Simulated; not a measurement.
# Na4Te2C4, r2SCAN: a self-consistent calculation at fixed positions

Program: an electronic-structure code (development build), plane waves with its own PAW datasets. The cell is strained, with displaced atoms. It was generated, and needn't be a real material.

## Input

Lengths are in Å, energies in eV and positions fractional. Keys for the starting density, mixing and convergence are left out.

```yaml
crystal:
  lattice:
    - [-5.91187, -0.026762, 5.860929]
    - [2.932777, -2.940901, 2.92069]
    - [2.955376, 2.959336, 2.916527]
  atoms:
    - { symbol: Na, position: [0.111615, 0.622135, 0.629959] }
    - { symbol: Na, position: [0.616955, 0.133763, 0.147498] }
    - { symbol: Na, position: [0.364962, 0.897019, 0.851403] }
    - { symbol: Na, position: [0.859714, 0.377118, 0.378255] }
    - { symbol: Te, position: [0.251088, 0.254589, 0.235879] }
    - { symbol: Te, position: [0.755264, 0.72555, 0.787165] }
    - { symbol: C, position: [0.444707, 0.443258, 0.464503] }
    - { symbol: C, position: [0.962339, 0.9652, 0.937346] }
    - { symbol: C, position: [0.060636, 0.06197, 0.040357] }
    - { symbol: C, position: [0.551774, 0.554185, 0.530381] }
kpoints:
  mp_grid: { grid: [2, 4, 4], shift: [0.0, 0.5, 0.0] }
magnetization:
  spin_polarized: false
scf:
  occupations: { method: fermi_dirac }
  lower_state_search: "off"
hamiltonian:
  pseudopotentials: { kind: paw }
  xc: r2scan
basis:
  ecutwfc: 500
```

## Result

- Free energy: -20947.4757 eV per cell, -2094.7476 eV per atom (its zero depends on the PAW datasets)
- Energy extrapolated to zero smearing: -20947.4757 eV per cell
- Valence electrons: 84
- k-points at the start of the run: 16
- Spin: not polarised

Electrons near each atom are the smooth valence density's integral over a sphere (radii in Å: Na 1.40, Te 1.40, C 1.06). The spheres may overlap, only waves up to 11 Å⁻¹ are summed, and the values aren't ionic charges.

| Atom | Electrons |
|---|---|
| Na 1 | 8.18 |
| Na 2 | 8.18 |
| Na 3 | 8.18 |
| Na 4 | 8.19 |
| Te 5 | 14.18 |
| Te 6 | 14.11 |
| C 7 | 4.48 |
| C 8 | 4.45 |
| C 9 | 4.50 |
| C 10 | 4.45 |

Long-wave Fourier components of the smooth valence density, as its integral over the cell times exp(-iG·r), in electrons:

| h k l | d, Å | Re | Im |
|---|---|---|---|
| 1 0 0 | 8.324 | 0.39 | -0.23 |
| 0 0 1 | 4.817 | 2.17 | 0.36 |
| 0 1 0 | 4.797 | -2.04 | -1.86 |
| 1 0 -1 | 4.188 | 6.53 | -2.22 |
| 2 0 0 | 4.162 | -14.2 | 0.28 |
| 1 1 0 | 4.157 | -14.5 | -1.70 |
| 1 -1 0 | 4.156 | 6.61 | -5.41 |
| 1 0 1 | 4.151 | -10.6 | 2.44 |
| 0 1 1 | 4.145 | -14.7 | 0.42 |
| 1 -1 -1 | 3.724 | 2.26 | -0.43 |
| 1 1 1 | 3.698 | -0.96 | -1.42 |
| 2 0 -1 | 3.166 | -1.00 | -1.90 |
| 2 1 0 | 3.144 | 1.70 | 0.81 |
| 2 -1 0 | 3.143 | 1.95 | -0.33 |

This state isn't known to be the ground state.
